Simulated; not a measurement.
# Cd4Te2P6, a composed functional: a self-consistent calculation at fixed positions

Program: an electronic-structure code (development build), plane waves with its own PAW datasets. The cell is a crystal's, with a point defect. It was generated, and needn't be a real material.

## Input

Lengths are in Å, energies in eV and positions fractional. Keys for the starting density, mixing and convergence are left out.

```yaml
crystal:
  lattice:
    - [3.883066, 4.524646, 0.178021]
    - [3.794763, -4.446166, -0.145359]
    - [1.25055, -0.250675, -7.407666]
  atoms:
    - { symbol: Cd, position: [0.150616, 0.861443, 0.000808] }
    - { symbol: Te, position: [0.856528, 0.136981, 0.507725] }
    - { symbol: Cd, position: [0.648923, 0.348867, 0.915163] }
    - { symbol: Cd, position: [0.348659, 0.631616, 0.421451] }
    - { symbol: P, position: [0.171224, 0.089156, 0.683565] }
    - { symbol: P, position: [0.079578, 0.151342, 0.187445] }
    - { symbol: P, position: [0.050933, 0.474746, 0.989989] }
    - { symbol: P, position: [0.461929, 0.048243, 0.487796] }
    - { symbol: P, position: [0.426051, 0.338068, 0.227376] }
    - { symbol: P, position: [0.346094, 0.409341, 0.711104] }
    - { symbol: Te, position: [0.614675, 0.869981, 0.932143] }
    - { symbol: Cd, position: [0.888662, 0.602188, 0.421085] }
kpoints:
  mp_grid: { grid: [3, 3, 3], shift: [0.0, 0.0, 0.0] }
magnetization:
  spin_polarized: false
scf:
  occupations: { method: fermi_dirac }
  lower_state_search: "off"
hamiltonian:
  pseudopotentials: { kind: paw }
  xc: { exchange: rpbe, correlation: lda }
basis:
  ecutwfc: 420
```

## Result

- Free energy: -52005.1035 eV per cell, -4333.7586 eV per atom (its zero depends on the PAW datasets)
- Energy extrapolated to zero smearing: -52005.0472 eV per cell
- Valence electrons: 142
- k-points at the start of the run: 14
- Spin: not polarised

Electrons near each atom are the smooth valence density's integral over a sphere (radii in Å: Cd 1.40, Te 1.40, P 1.39). The spheres may overlap, only waves up to 11 Å⁻¹ are summed, and the values aren't ionic charges.

| Atom | Electrons |
|---|---|
| Cd 1 | 19.09 |
| Te 2 | 14.40 |
| Cd 3 | 18.92 |
| Cd 4 | 19.01 |
| P 5 | 5.09 |
| P 6 | 4.77 |
| P 7 | 4.73 |
| P 8 | 4.79 |
| P 9 | 4.65 |
| P 10 | 4.91 |
| Te 11 | 14.23 |
| Cd 12 | 18.79 |

Long-wave Fourier components of the smooth valence density, as its integral over the cell times exp(-iG·r), in electrons:

| h k l | d, Å | Re | Im |
|---|---|---|---|
| 0 0 1 | 7.399 | 0.24 | -1.72 |
| 1 0 0 | 5.874 | 0.69 | 4.34 |
| 0 1 0 | 5.694 | -6.84 | 10.4 |
| 0 1 1 | 4.932 | 30.0 | 9.71 |
| 1 0 1 | 4.791 | -20.9 | -10.7 |
| 1 -1 0 | 4.476 | -13.3 | -7.87 |
| 1 0 -1 | 4.431 | -1.24 | 8.84 |
| 0 1 -1 | 4.185 | 5.21 | -10.4 |
| 1 -1 -1 | 3.957 | -2.46 | -26.1 |
| 1 1 0 | 3.787 | 25.7 | 0.20 |
| 1 -1 1 | 3.714 | 1.22 | -24.4 |
| 0 0 2 | 3.699 | 54.3 | 40.9 |
| 1 1 1 | 3.619 | 8.25 | -0.11 |
| 0 1 2 | 3.372 | -9.90 | -4.57 |

This state isn't known to be the ground state.
